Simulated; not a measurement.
# Cd2Sb2Ca, PBEsol with spin-orbit coupling: a self-consistent calculation at fixed positions

Program: an electronic-structure code (development build), plane waves with its own PAW datasets. The cell matches entry 7221360 of the Crystallography Open Database, at 1.031 times its volume per atom.

## Input

Lengths are in Å, energies in eV and positions fractional. Keys for the starting density, mixing and convergence are left out.

```yaml
crystal:
  lattice:
    - [2.347979, 4.066817, 0.0]
    - [-2.347979, 4.066817, 0.0]
    - [0.0, 0.0, 7.673736]
  atoms:
    - { symbol: Cd, position: [0.3333, 0.3334, 0.6297] }
    - { symbol: Cd, position: [0.6667, 0.6666, 0.3703] }
    - { symbol: Sb, position: [0.3333, 0.3334, 0.2387] }
    - { symbol: Sb, position: [0.6667, 0.6666, 0.7613] }
    - { symbol: Ca, position: [0.0, 0.0, 0.0] }
kpoints:
  mp_grid: { grid: [5, 5, 3], shift: [0.0, 0.0, 0.5] }
magnetization:
  noncollinear: true
  spin_orbit: true
scf:
  occupations: { method: fermi_dirac }
hamiltonian:
  pseudopotentials: { kind: paw_fr }
  xc: pbesol
basis:
  ecutwfc: 420
```

## Result

- Free energy: -30990.3018 eV per cell, -6198.0604 eV per atom (its zero depends on the PAW datasets)
- Energy extrapolated to zero smearing: -30990.2952 eV per cell
- Valence electrons: 80
- k-points at the start of the run: 24
- Spin: spinor wavefunctions, with every site's spin moment under 0.01 μB

Electrons near each atom are the smooth valence density's integral over a sphere (radii in Å: Cd 1.40, Sb 1.40, Ca 1.40). The spheres may overlap, only waves up to 11 Å⁻¹ are summed, and the values aren't ionic charges.

| Atom | Electrons |
|---|---|
| Cd 1 | 18.70 |
| Cd 2 | 18.70 |
| Sb 3 | 13.20 |
| Sb 4 | 13.20 |
| Ca 5 | 8.36 |

Long-wave Fourier components of the smooth valence density, as its integral over the cell times exp(-iG·r), in electrons:

| h k l | d, Å | Re | Im |
|---|---|---|---|
| 0 0 1 | 7.674 | -14.8 | 0.00 |
| 0 1 0 | 4.067 | -20.0 | 0.00 |
| 1 1 0 | 4.067 | -20.0 | 0.00 |
| 1 0 0 | 4.067 | -20.0 | 0.00 |
| 0 0 2 | 3.837 | -16.2 | 0.00 |
| 0 1 1 | 3.593 | 17.0 | 0.00 |
| 0 1 -1 | 3.593 | 14.6 | 0.00 |
| 1 1 1 | 3.593 | 14.6 | 0.00 |
| 1 1 -1 | 3.593 | 17.0 | 0.00 |
| 1 0 1 | 3.593 | 17.0 | 0.00 |
| 1 0 -1 | 3.593 | 14.6 | 0.00 |
| 0 1 2 | 2.791 | -9.85 | 0.00 |
| 0 1 -2 | 2.791 | 38.4 | 0.00 |
| 1 0 2 | 2.791 | -9.86 | 0.00 |

This state isn't known to be the ground state.
